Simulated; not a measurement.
# Tl3Lu3Mg3, a composed functional: a self-consistent calculation at fixed positions

Program: an electronic-structure code (development build), plane waves with its own PAW datasets. The cell is a known structure type with other elements put in, at an estimated volume. It was generated, and needn't be a real material.

## Input

Lengths are in Å, energies in eV and positions fractional. Keys for the starting density, mixing and convergence are left out.

```yaml
crystal:
  lattice:
    - [3.716448, 6.437075, 0.0]
    - [-3.716448, 6.437075, 0.0]
    - [0.0, 0.0, 4.555056]
  atoms:
    - { symbol: Tl, position: [0.3333, 0.3334, 0.5] }
    - { symbol: Tl, position: [0.6667, 0.6666, 0.5] }
    - { symbol: Tl, position: [0.0, 0.0, 0.0] }
    - { symbol: Lu, position: [0.57295, 0.42705, 0.0] }
    - { symbol: Lu, position: [0.42705, 0.0, 0.0] }
    - { symbol: Lu, position: [0.0, 0.57295, 0.0] }
    - { symbol: Mg, position: [0.2437, 0.7563, 0.5] }
    - { symbol: Mg, position: [0.7563, 0.0, 0.5] }
    - { symbol: Mg, position: [0.0, 0.2437, 0.5] }
kpoints:
  mp_grid: { grid: [2, 2, 2], shift: [0, 0, 0] }
magnetization:
  spin_polarized: false
scf:
  occupations: { method: fermi_dirac, width: 0.1106 }
hamiltonian:
  pseudopotentials: { kind: paw }
  xc: { exchange: pbe, correlation: pbe, exx: { coeff: 0.446 } }
basis:
  ecutwfc: 420
```

## Result

The hybrid ran on the mesh above. Its free energy and density were then corrected to a 3×3×4 mesh, by adding the change that a PBE run showed between the two meshes.

- Free energy: -84297.3270 eV per cell, -9366.3697 eV per atom (its zero depends on the PAW datasets)
- Valence electrons: 144
- k-points at the start of the run: 6
- Spin: not polarised

Electrons near each atom are the smooth valence density's integral over a sphere (radii in Å: Tl 1.40, Lu 1.40, Mg 1.40). The spheres may overlap, only waves up to 11 Å⁻¹ are summed, and the values aren't ionic charges.

| Atom | Electrons |
|---|---|
| Tl 1 | 11.58 |
| Tl 2 | 11.58 |
| Tl 3 | 11.55 |
| Lu 4 | 22.67 |
| Lu 5 | 22.67 |
| Lu 6 | 22.67 |
| Mg 7 | 8.99 |
| Mg 8 | 8.98 |
| Mg 9 | 8.99 |

Long-wave Fourier components of the smooth valence density, as its integral over the cell times exp(-iG·r), in electrons:

| h k l | d, Å | Re | Im |
|---|---|---|---|
| 0 1 0 | 6.437 | -8.19 | 0.00 |
| 1 1 0 | 6.437 | -8.18 | 0.00 |
| 1 0 0 | 6.437 | -8.18 | 0.00 |
| 0 0 1 | 4.555 | 27.1 | 0.00 |
| 0 1 1 | 3.718 | -6.44 | 0.00 |
| 0 1 -1 | 3.718 | -6.44 | 0.00 |
| 1 0 1 | 3.718 | -6.45 | 0.00 |
| 1 0 -1 | 3.718 | -6.45 | 0.00 |
| 1 1 1 | 3.718 | -6.45 | 0.00 |
| 1 1 -1 | 3.718 | -6.45 | 0.00 |
| 1 2 0 | 3.716 | -4.05 | -17.1 |
| 1 -1 0 | 3.716 | -4.05 | -17.1 |
| 2 1 0 | 3.716 | -4.05 | 17.1 |
| 0 2 0 | 3.219 | 32.0 | 0.00 |

This state isn't known to be the ground state.
